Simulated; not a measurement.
# Cu4Ga4O8, PBE +U: a self-consistent calculation at fixed positions

Program: an electronic-structure code (development build), plane waves with its own PAW datasets. The cell matches entry 4342352 of the Crystallography Open Database, at 1.044 times its volume per atom. It carries a charge of -2 e.

## Input

Lengths are in Å, energies in eV and positions fractional. Keys for the starting density, mixing and convergence are left out.

```yaml
crystal:
  lattice:
    - [5.53902661, 0.0, 0.0]
    - [0.0, 6.70575416, 0.0]
    - [0.0, 0.0, 5.35046775]
  atoms:
    - { symbol: Cu, position: [0.4414, 0.1285, 0.5046], spin: 1.0 }
    - { symbol: Cu, position: [0.5586, 0.8715, 0.0046], spin: -1.0 }
    - { symbol: Cu, position: [0.0586, 0.6285, 0.0046], spin: 1.0 }
    - { symbol: Cu, position: [0.9414, 0.3715, 0.5046], spin: -1.0 }
    - { symbol: Ga, position: [0.0782, 0.1233, 0.0], spin: 0.0 }
    - { symbol: Ga, position: [0.9218, 0.8767, 0.5], spin: 0.0 }
    - { symbol: Ga, position: [0.4218, 0.6233, 0.5], spin: 0.0 }
    - { symbol: Ga, position: [0.5782, 0.3767, 0.0], spin: 0.0 }
    - { symbol: O, position: [0.4071, 0.1408, 0.9094], spin: 0.0 }
    - { symbol: O, position: [0.5929, 0.8592, 0.4094], spin: 0.0 }
    - { symbol: O, position: [0.0929, 0.6408, 0.4094], spin: 0.0 }
    - { symbol: O, position: [0.9071, 0.3592, 0.9094], spin: 0.0 }
    - { symbol: O, position: [0.4418, 0.6002, 0.8488], spin: 0.0 }
    - { symbol: O, position: [0.5582, 0.3998, 0.3488], spin: 0.0 }
    - { symbol: O, position: [0.0582, 0.1002, 0.3488], spin: 0.0 }
    - { symbol: O, position: [0.9418, 0.8998, 0.8488], spin: 0.0 }
kpoints:
  mp_grid: { grid: [3, 3, 4], shift: [0.5, 0.5, 0.0] }
magnetization:
  spin_polarized: true
scf:
  occupations: { method: cold, width: 0.0166 }
hamiltonian:
  pseudopotentials: { kind: paw }
  xc: pbe
  hubbard:
    projectors: all-electron-ortho-atomic
    sites: [{ species: Cu, l: d, u: 2.2, j: 0.54 }]
total_charge: -2
basis:
  ecutwfc: 420
```

## Result

- Free energy: -46149.4512 eV per cell, -2884.3407 eV per atom (its zero depends on the PAW datasets)
- Energy extrapolated to zero smearing: -46149.4513 eV per cell
- Valence electrons: 178
- k-points at the start of the run: 14
- Spin: collinear
- Total spin moment of the cell: about -0.4 μB

Electrons near each atom are the smooth valence density's integral over a sphere (radii in Å: Cu 1.40, Ga 1.40, O 0.95). The spheres may overlap, only waves up to 11 Å⁻¹ are summed, and the values aren't ionic charges. The spin moments are the program's own, from other spheres that don't overlap.

| Atom | Electrons | Spin moment, μB |
|---|---|---|
| Cu 1 | 18.59 | 0.00 |
| Cu 2 | 18.59 | 0.00 |
| Cu 3 | 18.59 | 0.00 |
| Cu 4 | 18.59 | 0.00 |
| Ga 5 | 13.12 | -0.01 |
| Ga 6 | 13.12 | -0.01 |
| Ga 7 | 13.12 | -0.01 |
| Ga 8 | 13.12 | -0.01 |
| O 9 | 5.74 | -0.02 |
| O 10 | 5.74 | -0.02 |
| O 11 | 5.74 | -0.02 |
| O 12 | 5.74 | -0.02 |
| O 13 | 5.75 | -0.02 |
| O 14 | 5.75 | -0.02 |
| O 15 | 5.75 | -0.02 |
| O 16 | 5.75 | -0.02 |

Long-wave Fourier components of the smooth valence density, as the integral over the cell of the density times exp(-iG·r), in electrons:

| h k l | d, Å | Re | Im |
|---|---|---|---|
| 1 1 0 | 4.271 | -11.5 | 0.00 |
| 1 -1 0 | 4.271 | -11.5 | 0.00 |
| 0 1 1 | 4.182 | 0.09 | 12.0 |
| 0 1 -1 | 4.182 | -0.09 | 12.0 |
| 0 2 0 | 3.353 | 0.20 | 0.00 |
| 1 1 1 | 3.338 | -0.50 | 0.01 |
| 1 1 -1 | 3.338 | 0.50 | 0.01 |
| 1 -1 1 | 3.338 | -0.50 | 0.01 |
| 1 -1 -1 | 3.338 | 0.50 | 0.01 |
| 1 2 0 | 2.868 | -52.5 | 0.00 |
| 1 -2 0 | 2.868 | 52.5 | 0.00 |
| 2 0 0 | 2.769 | 80.2 | 0.00 |
| 0 0 2 | 2.675 | 90.7 | 27.4 |
| 2 1 0 | 2.560 | 12.3 | 0.00 |

This state isn't known to be the ground state.
